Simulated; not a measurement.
# Ga2Pt2Mn2, a composed functional: a self-consistent calculation at fixed positions

Program: an electronic-structure code (development build), plane waves with its own PAW datasets. The cell is strained, with displaced atoms. It was generated, and needn't be a real material.

## Input

Lengths are in Å, energies in eV and positions fractional. Keys for the starting density, mixing and convergence are left out.

```yaml
crystal:
  lattice:
    - [4.214686, -0.005541, 0.00042]
    - [-2.112142, 3.668172, 0.004385]
    - [0.000541, 0.006835, 5.436202]
  atoms:
    - { symbol: Ga, position: [0.428469, 0.730829, 0.813995] }
    - { symbol: Ga, position: [0.618619, 0.332946, 0.250269] }
    - { symbol: Pt, position: [0.388598, 0.719701, 0.252852] }
    - { symbol: Pt, position: [0.653311, 0.278996, 0.711263] }
    - { symbol: Mn, position: [0.987895, 0.023306, 0.037604] }
    - { symbol: Mn, position: [0.989153, 0.032527, 0.479211] }
kpoints:
  mp_grid: { grid: [5, 5, 4], shift: [0.5, 0.0, 0.0] }
magnetization:
  spin_polarized: false
scf:
  occupations: { method: fermi_dirac, width: 0.021 }
  lower_state_search: "off"
hamiltonian:
  pseudopotentials: { kind: paw }
  xc: { exchange: pbe, correlation: lyp }
basis:
  ecutwfc: 420
```

## Result

- Free energy: -40379.5508 eV per cell, -6729.9251 eV per atom (its zero depends on the PAW datasets)
- Energy extrapolated to zero smearing: -40379.5416 eV per cell
- Valence electrons: 92
- k-points at the start of the run: 51
- Spin: not polarised

Electrons near each atom are the smooth valence density's integral over a sphere (radii in Å: Ga 1.40, Pt 1.40, Mn 1.40). The spheres may overlap, only waves up to 11 Å⁻¹ are summed, and the values aren't ionic charges.

| Atom | Electrons |
|---|---|
| Ga 1 | 13.02 |
| Ga 2 | 12.88 |
| Pt 3 | 17.47 |
| Pt 4 | 17.40 |
| Mn 5 | 14.73 |
| Mn 6 | 14.72 |

Long-wave Fourier components of the smooth valence density, as the integral over the cell of the density times exp(-iG·r), in electrons:

| h k l | d, Å | Re | Im |
|---|---|---|---|
| 0 0 1 | 5.436 | 0.24 | -6.18 |
| 0 1 0 | 3.665 | 12.0 | -2.84 |
| 1 -1 0 | 3.658 | 1.90 | 7.52 |
| 1 0 0 | 3.650 | -10.2 | 6.38 |
| 0 1 1 | 3.043 | 4.39 | 6.57 |
| 1 -1 -1 | 3.036 | -0.45 | 11.3 |
| 0 1 -1 | 3.036 | -4.36 | 6.74 |
| 1 -1 1 | 3.033 | 1.92 | -2.04 |
| 1 0 1 | 3.032 | -7.45 | -5.95 |
| 1 0 -1 | 3.028 | 3.90 | -1.13 |
| 0 0 2 | 2.718 | -15.1 | 0.02 |
| 0 1 2 | 2.186 | 12.7 | -3.84 |
| 1 -1 -2 | 2.183 | 33.5 | 5.33 |
| 1 0 2 | 2.182 | 39.9 | -6.95 |

This state isn't known to be the ground state. Spin polarisation was switched off, and a magnetic state may lie much lower.
